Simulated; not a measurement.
# Cl4Zn8N3, PBE: a self-consistent calculation at fixed positions

Program: an electronic-structure code (development build), plane waves with its own PAW datasets. The cell is a crystal's, with a point defect. It was generated, and needn't be a real material.

## Input

Lengths are in Å, energies in eV and positions fractional. Keys for the starting density, mixing and convergence are left out.

```yaml
crystal:
  lattice:
    - [6.101956, -0.025733, -0.044681]
    - [-0.031639, 7.256137, 0.148856]
    - [-0.043762, 0.118579, 5.871126]
  atoms:
    - { symbol: Cl, position: [0.396679, 0.398221, 0.379071] }
    - { symbol: Cl, position: [0.601871, 0.599565, 0.857925] }
    - { symbol: Cl, position: [0.099992, 0.866236, 0.889006] }
    - { symbol: Cl, position: [0.889034, 0.116742, 0.33504] }
    - { symbol: Zn, position: [0.674351, 0.684477, 0.33495] }
    - { symbol: Zn, position: [0.393641, 0.326335, 0.790005] }
    - { symbol: Zn, position: [0.909324, 0.174281, 0.815321] }
    - { symbol: Zn, position: [0.102203, 0.805965, 0.344833] }
    - { symbol: Zn, position: [0.490442, 0.962838, 0.625072] }
    - { symbol: Zn, position: [0.517081, 0.006322, 0.155029] }
    - { symbol: Zn, position: [0.99264, 0.470445, 0.159779] }
    - { symbol: Zn, position: [0.974798, 0.510518, 0.667135] }
    - { symbol: "N", position: [0.436479, 0.853997, 0.366071] }
    - { symbol: "N", position: [0.101625, 0.362773, 0.885221] }
    - { symbol: "N", position: [0.939554, 0.648611, 0.419306] }
kpoints:
  mp_grid: { grid: [3, 3, 3], shift: [0.5, 0.0, 0.0] }
magnetization:
  spin_polarized: false
scf:
  occupations: { method: cold, width: 0.0191 }
  lower_state_search: "off"
hamiltonian:
  pseudopotentials: { kind: paw }
  xc: pbe
total_charge: -2
basis:
  ecutwfc: 420
```

## Result

- Free energy: -32005.7271 eV per cell, -2133.7151 eV per atom (its zero depends on the PAW datasets)
- Energy extrapolated to zero smearing: -32005.7269 eV per cell
- Valence electrons: 141
- k-points at the start of the run: 14
- Spin: not polarised

Electrons near each atom are the smooth valence density's integral over a sphere (radii in Å: Cl 1.28, Zn 1.40, N 1.02). The spheres may overlap, only waves up to 11 Å⁻¹ are summed, and the values aren't ionic charges.

| Atom | Electrons |
|---|---|
| Cl 1 | 6.28 |
| Cl 2 | 6.29 |
| Cl 3 | 6.26 |
| Cl 4 | 6.26 |
| Zn 5 | 12.18 |
| Zn 6 | 11.51 |
| Zn 7 | 11.55 |
| Zn 8 | 12.47 |
| Zn 9 | 11.64 |
| Zn 10 | 11.89 |
| Zn 11 | 11.48 |
| Zn 12 | 12.32 |
| N 13 | 5.19 |
| N 14 | 5.08 |
| N 15 | 5.55 |

Long-wave Fourier components of the smooth valence density, as its integral over the cell times exp(-iG·r), in electrons:

| h k l | d, Å | Re | Im |
|---|---|---|---|
| 0 1 0 | 7.252 | -4.87 | 5.91 |
| 1 0 0 | 6.101 | 7.63 | 2.43 |
| 0 0 1 | 5.867 | -8.18 | -2.11 |
| 1 -1 0 | 4.687 | -17.9 | 0.72 |
| 0 1 1 | 4.654 | 23.6 | -23.3 |
| 1 1 0 | 4.650 | -26.1 | -3.91 |
| 0 1 -1 | 4.473 | -26.0 | -12.4 |
| 1 0 -1 | 4.260 | -1.02 | -2.92 |
| 1 0 1 | 4.199 | 9.60 | -1.12 |
| 1 -1 -1 | 3.731 | 7.50 | 1.94 |
| 1 1 1 | 3.671 | 3.46 | 2.47 |
| 0 2 0 | 3.626 | 10.9 | 8.59 |
| 1 1 -1 | 3.618 | 4.34 | -5.76 |
| 1 -1 1 | 3.597 | -3.77 | 13.2 |

This state isn't known to be the ground state.
